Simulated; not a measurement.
# Hg2Sr2Sn2, PBE: a self-consistent calculation at fixed positions

Program: an electronic-structure code (development build), plane waves with its own PAW datasets. The cell is a known structure type with other elements put in, at an estimated volume. It was generated, and needn't be a real material.

## Input

Lengths are in Å, energies in eV and positions fractional. Keys for the starting density, mixing and convergence are left out.

```yaml
crystal:
  lattice:
    - [4.791933, 0.0, 0.0]
    - [-2.395967, 4.14994, 0.0]
    - [0.0, 0.0, 9.58091]
  atoms:
    - { symbol: Hg, position: [0.3333, 0.6667, 0.25] }
    - { symbol: Hg, position: [0.6666, 0.3333, 0.75] }
    - { symbol: Sr, position: [0.0, 0.0, 0.0] }
    - { symbol: Sr, position: [0.0, 0.0, 0.5] }
    - { symbol: Sn, position: [0.3333, 0.6667, 0.75] }
    - { symbol: Sn, position: [0.6666, 0.3333, 0.25] }
kpoints:
  mp_grid: { grid: [4, 4, 2], shift: [0.0, 0.0, 0.5] }
magnetization:
  spin_polarized: false
scf:
  occupations: { method: fermi_dirac }
  lower_state_search: "off"
hamiltonian:
  pseudopotentials: { kind: paw }
  xc: pbe
basis:
  ecutwfc: 420
```

## Result

- Free energy: -46766.6655 eV per cell, -7794.4442 eV per atom (its zero depends on the PAW datasets)
- Energy extrapolated to zero smearing: -46766.6267 eV per cell
- Valence electrons: 88
- k-points at the start of the run: 7
- Spin: not polarised

Electrons near each atom are the smooth valence density's integral over a sphere (radii in Å: Hg 1.40, Sr 1.40, Sn 1.40). The spheres may overlap, only waves up to 11 Å⁻¹ are summed, and the values aren't ionic charges.

| Atom | Electrons |
|---|---|
| Hg 1 | 18.68 |
| Hg 2 | 18.68 |
| Sr 3 | 7.97 |
| Sr 4 | 7.97 |
| Sn 5 | 12.33 |
| Sn 6 | 12.33 |

Long-wave Fourier components of the smooth valence density, as the integral over the cell of the density times exp(-iG·r), in electrons:

| h k l | d, Å | Re | Im |
|---|---|---|---|
| 0 0 2 | 4.790 | -41.0 | 0.00 |
| 0 1 0 | 4.150 | -13.3 | 0.00 |
| 1 0 0 | 4.150 | -13.3 | -0.01 |
| 1 -1 0 | 4.150 | -13.3 | -0.01 |
| 0 1 1 | 3.808 | 8.56 | 0.00 |
| 0 1 -1 | 3.808 | -8.56 | 0.00 |
| 1 0 1 | 3.808 | -8.56 | 0.00 |
| 1 0 -1 | 3.808 | 8.56 | 0.00 |
| 1 -1 1 | 3.808 | 8.56 | 0.00 |
| 1 -1 -1 | 3.808 | -8.56 | 0.00 |
| 0 1 2 | 3.137 | 31.0 | 0.00 |
| 0 1 -2 | 3.137 | 31.0 | 0.00 |
| 1 0 2 | 3.137 | 31.1 | 0.01 |
| 1 0 -2 | 3.137 | 31.1 | 0.01 |

This state isn't known to be the ground state.
